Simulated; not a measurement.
# Ni2Co2O6, PBE: a self-consistent calculation at fixed positions

Program: an electronic-structure code (development build), plane waves with its own PAW datasets. The cell is a known structure type with other elements put in, at an estimated volume. It was generated, and needn't be a real material.

## Input

Lengths are in Å, energies in eV and positions fractional. Keys for the starting density, mixing and convergence are left out.

```yaml
crystal:
  lattice:
    - [2.436909, 4.220845, 0.0]
    - [-2.436909, 4.220845, 0.0]
    - [0.0, -2.813897, 4.515323]
  atoms:
    - { symbol: Ni, position: [0.36002, 0.36002, 0.08006], spin: 2.0 }
    - { symbol: Ni, position: [0.63998, 0.63998, 0.91994], spin: 2.0 }
    - { symbol: Co, position: [0.14758, 0.14758, 0.44274], spin: 3.0 }
    - { symbol: Co, position: [0.85242, 0.85242, 0.55726], spin: 3.0 }
    - { symbol: O, position: [0.56283, 0.95603, 0.73179] }
    - { symbol: O, position: [0.21293, 0.56283, 0.73179] }
    - { symbol: O, position: [0.95603, 0.21293, 0.73179] }
    - { symbol: O, position: [0.43717, 0.04397, 0.26821] }
    - { symbol: O, position: [0.78707, 0.43717, 0.26821] }
    - { symbol: O, position: [0.04397, 0.78707, 0.26821] }
kpoints:
  mp_grid: { grid: [5, 5, 4], shift: [0.0, 0.0, 0.5] }
magnetization:
  spin_polarized: true
scf:
  occupations: { method: methfessel_paxton, width: 0.0327 }
hamiltonian:
  pseudopotentials: { kind: paw }
  xc: pbe
basis:
  ecutwfc: 420
```

## Result

- Free energy: -25329.7399 eV per cell, -2532.9740 eV per atom (its zero depends on the PAW datasets)
- Energy extrapolated to zero smearing: -25329.7398 eV per cell
- Valence electrons: 106
- k-points at the start of the run: 50
- Spin: collinear
- Total spin moment of the cell: about 2.0 μB

Electrons near each atom are the smooth valence density's integral over a sphere (radii in Å: Ni 1.38, Co 1.39, O 0.95). The spheres may overlap, only waves up to 11 Å⁻¹ are summed, and the values aren't ionic charges. The spin moments are the program's own, from other spheres that don't overlap.

| Atom | Electrons | Spin moment, μB |
|---|---|---|
| Ni 1 | 17.68 | 1.08 |
| Ni 2 | 17.68 | 1.08 |
| Co 3 | 18.36 | -0.23 |
| Co 4 | 18.36 | -0.23 |
| O 5 | 5.68 | 0.04 |
| O 6 | 5.68 | 0.04 |
| O 7 | 5.68 | 0.04 |
| O 8 | 5.68 | 0.04 |
| O 9 | 5.68 | 0.04 |
| O 10 | 5.68 | 0.04 |

Long-wave Fourier components of the smooth valence density, as its integral over the cell times exp(-iG·r), in electrons:

| h k l | d, Å | Re | Im |
|---|---|---|---|
| 0 0 1 | 4.515 | -3.50 | 0.00 |
| 1 1 -1 | 4.030 | 0.35 | 0.00 |
| 0 1 0 | 4.030 | 0.35 | 0.00 |
| 1 0 0 | 4.030 | 0.35 | 0.00 |
| 0 1 -1 | 3.582 | -16.2 | 0.00 |
| 1 1 0 | 3.582 | -16.2 | 0.00 |
| 1 0 -1 | 3.582 | -16.2 | 0.00 |
| 1 1 -2 | 2.641 | -40.7 | 0.00 |
| 0 1 1 | 2.641 | -40.7 | 0.00 |
| 1 0 1 | 2.641 | -40.7 | 0.00 |
| 1 2 -1 | 2.437 | 35.6 | 0.00 |
| 1 -1 0 | 2.437 | 35.6 | 0.00 |
| 2 1 -1 | 2.437 | 35.6 | 0.00 |
| 0 1 -2 | 2.280 | 4.20 | 0.00 |

This state isn't known to be the ground state.
